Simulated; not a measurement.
# Sb2Na2Ti2Cl, PBE with spin-orbit coupling: a self-consistent calculation at fixed positions

Program: an electronic-structure code (development build), plane waves with its own PAW datasets. The cell is a known structure type with other elements put in, then strained and with its atoms displaced. It was generated, and needn't be a real material.

## Input

Lengths are in Å, energies in eV and positions fractional. Keys for the starting density, mixing and convergence are left out.

```yaml
crystal:
  lattice:
    - [0.111338, 4.46815, 0.134719]
    - [4.219321, 0.111338, 0.10886]
    - [1.948297, 2.021157, -8.578627]
  atoms:
    - { symbol: Sb, position: [0.124326, 0.106364, 0.761199] }
    - { symbol: Sb, position: [0.878475, 0.87154, 0.248735] }
    - { symbol: Na, position: [0.320819, 0.312709, 0.354997] }
    - { symbol: Na, position: [0.65252, 0.69286, 0.641808] }
    - { symbol: Ti, position: [0.500096, 0.9898, 0.005458] }
    - { symbol: Ti, position: [0.005693, 0.494536, 0.001086] }
    - { symbol: Cl, position: [0.502973, 0.492726, 0.993673] }
kpoints:
  mp_grid: { grid: [4, 4, 2], shift: [0.0, 0.5, 0.5] }
magnetization:
  noncollinear: true
  spin_orbit: true
scf:
  occupations: { method: fermi_dirac }
hamiltonian:
  pseudopotentials: { kind: paw_fr }
  xc: pbe
basis:
  ecutwfc: 420
```

## Result

- Free energy: -22028.2776 eV per cell, -3146.8968 eV per atom (its zero depends on the PAW datasets)
- Energy extrapolated to zero smearing: -22028.1993 eV per cell
- Valence electrons: 79
- k-points at the start of the run: 16
- Spin: spinor wavefunctions, with every site's spin moment under 0.01 μB

Electrons near each atom are the smooth valence density's integral over a sphere (radii in Å: Sb 1.40, Na 1.40, Ti 1.40, Cl 1.28). The spheres may overlap, only waves up to 11 Å⁻¹ are summed, and the values aren't ionic charges.

| Atom | Electrons |
|---|---|
| Sb 1 | 13.17 |
| Sb 2 | 13.16 |
| Na 3 | 8.25 |
| Na 4 | 8.24 |
| Ti 5 | 11.41 |
| Ti 6 | 11.13 |
| Cl 7 | 6.84 |

Long-wave Fourier components of the smooth valence density, as its integral over the cell times exp(-iG·r), in electrons:

| h k l | d, Å | Re | Im |
|---|---|---|---|
| 0 0 1 | 8.681 | 19.2 | -0.34 |
| 1 0 0 | 4.380 | 3.93 | -1.03 |
| 0 0 2 | 4.340 | -2.96 | 0.98 |
| 1 0 1 | 4.258 | 6.08 | -1.35 |
| 0 1 0 | 4.139 | 6.29 | 1.29 |
| 0 1 1 | 4.048 | 3.36 | 0.27 |
| 1 0 -1 | 3.637 | -4.07 | 0.45 |
| 0 1 -1 | 3.486 | -3.51 | -1.23 |
| 1 0 2 | 3.435 | -3.77 | 2.23 |
| 0 1 2 | 3.329 | -3.42 | -0.74 |
| 1 1 1 | 3.139 | 20.4 | 1.67 |
| 1 1 0 | 3.028 | -18.4 | -0.83 |
| 1 -1 0 | 2.989 | 19.6 | 0.70 |
| 0 0 3 | 2.893 | 27.4 | 0.05 |

This state isn't known to be the ground state.
